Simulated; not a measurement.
# Tb2O8Br2Bi4, PBE: a self-consistent calculation at fixed positions

Program: an electronic-structure code (development build), plane waves with its own PAW datasets. The cell is strained, with displaced atoms. It was generated, and needn't be a real material.

## Input

Lengths are in Å, energies in eV and positions fractional. Keys for the starting density, mixing and convergence are left out.

```yaml
crystal:
  lattice:
    - [7.681048, 0.078457, -0.12255]
    - [0.039229, 3.817434, 0.123123]
    - [-0.14461, 0.290573, 9.553784]
  atoms:
    - { symbol: Tb, position: [0.990332, 0.016852, 0.990979] }
    - { symbol: Tb, position: [0.499633, 0.073112, 0.995944] }
    - { symbol: O, position: [0.251303, 0.006139, 0.844862] }
    - { symbol: O, position: [0.739391, 0.001179, 0.849924] }
    - { symbol: O, position: [0.987993, 0.480207, 0.846278] }
    - { symbol: O, position: [0.495402, 0.504078, 0.849226] }
    - { symbol: O, position: [0.260795, 0.995508, 0.168706] }
    - { symbol: O, position: [0.740752, 0.03283, 0.159207] }
    - { symbol: O, position: [0.01453, 0.492465, 0.15478] }
    - { symbol: O, position: [0.504998, 0.519888, 0.150579] }
    - { symbol: Br, position: [0.016507, 0.005661, 0.516857] }
    - { symbol: Br, position: [0.526112, 0.965373, 0.497281] }
    - { symbol: Bi, position: [0.251853, 0.490318, 0.726857] }
    - { symbol: Bi, position: [0.731882, 0.536072, 0.722375] }
    - { symbol: Bi, position: [0.253902, 0.530114, 0.286266] }
    - { symbol: Bi, position: [0.758189, 0.504363, 0.282049] }
kpoints:
  mp_grid: { grid: [3, 5, 2], shift: [0.5, 0.5, 0.0] }
magnetization:
  spin_polarized: false
scf:
  occupations: { method: fermi_dirac }
  lower_state_search: "off"
hamiltonian:
  pseudopotentials: { kind: paw }
  xc: pbe
basis:
  ecutwfc: 420
```

## Result

- Free energy: -79577.5266 eV per cell, -4973.5954 eV per atom (its zero depends on the PAW datasets)
- Energy extrapolated to zero smearing: -79576.7994 eV per cell
- Valence electrons: 160
- k-points at the start of the run: 16
- Spin: not polarised

Electrons near each atom are the smooth valence density's integral over a sphere (radii in Å: Tb 1.40, O 0.95, Br 1.40, Bi 1.40). The spheres may overlap, only waves up to 11 Å⁻¹ are summed, and the values aren't ionic charges.

| Atom | Electrons |
|---|---|
| Tb 1 | 16.85 |
| Tb 2 | 16.97 |
| O 3 | 5.70 |
| O 4 | 5.69 |
| O 5 | 5.67 |
| O 6 | 5.75 |
| O 7 | 5.67 |
| O 8 | 5.65 |
| O 9 | 5.63 |
| O 10 | 5.63 |
| Br 11 | 6.08 |
| Br 12 | 6.10 |
| Bi 13 | 12.78 |
| Bi 14 | 12.74 |
| Bi 15 | 12.80 |
| Bi 16 | 12.69 |

Long-wave Fourier components of the smooth valence density, as its integral over the cell times exp(-iG·r), in electrons:

| h k l | d, Å | Re | Im |
|---|---|---|---|
| 0 0 1 | 9.536 | 38.8 | 1.78 |
| 1 0 0 | 7.677 | -2.45 | 1.17 |
| 1 0 -1 | 6.076 | -0.36 | 1.36 |
| 1 0 1 | 5.888 | -1.11 | 0.66 |
| 0 0 2 | 4.768 | -17.6 | 4.46 |
| 1 0 -2 | 4.110 | 0.31 | 1.45 |
| 1 0 2 | 3.993 | 1.23 | 2.58 |
| 2 0 0 | 3.838 | -3.29 | -1.63 |
| 0 1 0 | 3.811 | -4.28 | -4.31 |
| 0 1 1 | 3.619 | 24.6 | -8.32 |
| 2 0 -1 | 3.601 | 24.6 | 1.52 |
| 2 0 1 | 3.522 | 28.2 | 4.94 |
| 0 1 -1 | 3.465 | 22.6 | -10.0 |
| 1 1 0 | 3.444 | 1.05 | 2.67 |

This state isn't known to be the ground state.
